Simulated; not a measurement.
# Na6P4Al2, a composed functional: a self-consistent calculation at fixed positions

Program: an electronic-structure code (development build), plane waves with its own PAW datasets. The cell is a crystal's, with a point defect. It was generated, and needn't be a real material.

## Input

Lengths are in Å, energies in eV and positions fractional. Keys for the starting density, mixing and convergence are left out.

```yaml
crystal:
  lattice:
    - [0.011873, 0.053628, 6.010723]
    - [6.825242, 0.034176, 0.013233]
    - [3.439973, 6.657602, -2.940529]
  atoms:
    - { symbol: Na, position: [0.222332, 0.457444, 0.987795] }
    - { symbol: Na, position: [0.713037, 0.503031, 0.006929] }
    - { symbol: P, position: [0.20693, 0.99085, 0.984951] }
    - { symbol: Al, position: [0.708014, 0.011306, 0.964209] }
    - { symbol: P, position: [0.120866, 0.102128, 0.186017] }
    - { symbol: Al, position: [0.910082, 0.943985, 0.787126] }
    - { symbol: P, position: [0.36929, 0.319444, 0.768799] }
    - { symbol: P, position: [0.588241, 0.699216, 0.232109] }
    - { symbol: Na, position: [0.311682, 0.993691, 0.632765] }
    - { symbol: Na, position: [0.674329, 0.020393, 0.378308] }
    - { symbol: Na, position: [0.190665, 0.649842, 0.34766] }
    - { symbol: Na, position: [0.797653, 0.395702, 0.613598] }
kpoints:
  mp_grid: { grid: [3, 3, 3], shift: [0.5, 0.0, 0.0] }
magnetization:
  spin_polarized: false
scf:
  occupations: { method: cold, width: 0.0206 }
  lower_state_search: "off"
hamiltonian:
  pseudopotentials: { kind: paw }
  xc:
    exchange: { pbe: { weight: 1.0, kappa: 1.186, mu: 0.1342 } }
    correlation: pbesol
basis:
  ecutwfc: 420
```

## Result

- Free energy: -12895.2502 eV per cell, -1074.6042 eV per atom (its zero depends on the PAW datasets)
- Energy extrapolated to zero smearing: -12895.2502 eV per cell
- Valence electrons: 80
- k-points at the start of the run: 14
- Spin: not polarised

Electrons near each atom are the smooth valence density's integral over a sphere (radii in Å: Na 1.40, P 1.39, Al 1.40). The spheres may overlap, only waves up to 11 Å⁻¹ are summed, and the values aren't ionic charges.

| Atom | Electrons |
|---|---|
| Na 1 | 8.44 |
| Na 2 | 8.30 |
| P 3 | 4.70 |
| Al 4 | 2.14 |
| P 5 | 4.51 |
| Al 6 | 2.55 |
| P 7 | 4.41 |
| P 8 | 4.36 |
| Na 9 | 8.29 |
| Na 10 | 8.28 |
| Na 11 | 8.32 |
| Na 12 | 8.35 |

Long-wave Fourier components of the smooth valence density, as the integral over the cell of the density times exp(-iG·r), in electrons:

| h k l | d, Å | Re | Im |
|---|---|---|---|
| 0 0 1 | 6.666 | 3.24 | -1.41 |
| 0 1 1 | 6.100 | 0.03 | -2.95 |
| 0 1 0 | 6.051 | -2.87 | -2.47 |
| 1 0 0 | 5.516 | -2.74 | -4.27 |
| 1 0 -1 | 5.443 | 0.60 | -3.76 |
| 1 1 0 | 4.519 | 0.21 | -4.91 |
| 1 -1 -1 | 4.502 | 3.83 | -0.68 |
| 1 1 1 | 3.776 | 8.28 | -3.57 |
| 1 -1 0 | 3.742 | -8.58 | -3.48 |
| 0 1 2 | 3.741 | -19.6 | -2.62 |
| 1 -1 -2 | 3.720 | 16.7 | 0.70 |
| 0 1 -1 | 3.707 | -23.3 | -0.94 |
| 1 1 -1 | 3.707 | -11.3 | 0.51 |
| 1 0 1 | 3.604 | 2.82 | -4.21 |

This state isn't known to be the ground state.
